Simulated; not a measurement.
# Ge2ThRu2, r2SCAN with spin-orbit coupling: a self-consistent calculation at fixed positions

Program: an electronic-structure code (development build), plane waves with its own PAW datasets. The cell is strained, with displaced atoms. It was generated, and needn't be a real material.

## Input

Lengths are in Å, energies in eV and positions fractional. Keys for the starting density, mixing and convergence are left out.

```yaml
crystal:
  lattice:
    - [0.000749, 4.399337, 0.036892]
    - [4.395619, 0.000749, -0.050104]
    - [2.256595, 2.157034, -5.070454]
  atoms:
    - { symbol: Ge, position: [0.398873, 0.373099, 0.217101] }
    - { symbol: Ge, position: [0.656327, 0.644801, 0.689898] }
    - { symbol: Th, position: [0.960253, 0.036732, 0.993875] }
    - { symbol: Ru, position: [0.780824, 0.212588, 0.514292] }
    - { symbol: Ru, position: [0.202027, 0.672648, 0.511207] }
kpoints:
  mp_grid: { grid: [5, 5, 4], shift: [0.5, 0.0, 0.5] }
magnetization:
  noncollinear: true
  spin_orbit: true
scf:
  occupations: { method: cold, width: 0.0698 }
hamiltonian:
  pseudopotentials: { kind: paw_fr }
  xc: r2scan
basis:
  ecutwfc: 500
```

## Result

- Free energy: -33584.2451 eV per cell, -6716.8490 eV per atom (its zero depends on the PAW datasets)
- Energy extrapolated to zero smearing: -33584.2453 eV per cell
- Valence electrons: 72
- k-points at the start of the run: 50
- Spin: spinor wavefunctions, with every site's spin moment under 0.01 μB

Electrons near each atom are the smooth valence density's integral over a sphere (radii in Å: Ge 1.40, Th 1.40, Ru 1.40). The spheres may overlap, only waves up to 11 Å⁻¹ are summed, and the values aren't ionic charges.

| Atom | Electrons |
|---|---|
| Ge 1 | 13.13 |
| Ge 2 | 13.67 |
| Th 3 | 8.44 |
| Ru 4 | 15.33 |
| Ru 5 | 15.37 |

Long-wave Fourier components of the smooth valence density, as the integral over the cell of the density times exp(-iG·r), in electrons:

| h k l | d, Å | Re | Im |
|---|---|---|---|
| 0 0 1 | 5.062 | -20.8 | 1.87 |
| 0 1 1 | 4.066 | -5.98 | -3.95 |
| 1 0 0 | 4.060 | -3.35 | 4.54 |
| 1 0 1 | 4.010 | -15.0 | 0.20 |
| 0 1 0 | 3.998 | -11.6 | -1.70 |
| 1 1 1 | 3.110 | 6.22 | -4.71 |
| 1 -1 0 | 3.108 | 4.18 | 5.64 |
| 0 1 2 | 2.707 | 12.7 | 6.17 |
| 1 0 -1 | 2.700 | 11.4 | -6.32 |
| 1 -1 -1 | 2.683 | 18.7 | -2.32 |
| 1 0 2 | 2.656 | 20.4 | 6.21 |
| 1 1 2 | 2.655 | 16.7 | 3.78 |
| 0 1 -1 | 2.647 | 18.1 | -4.86 |
| 1 1 0 | 2.645 | 15.7 | 6.86 |

This state isn't known to be the ground state.
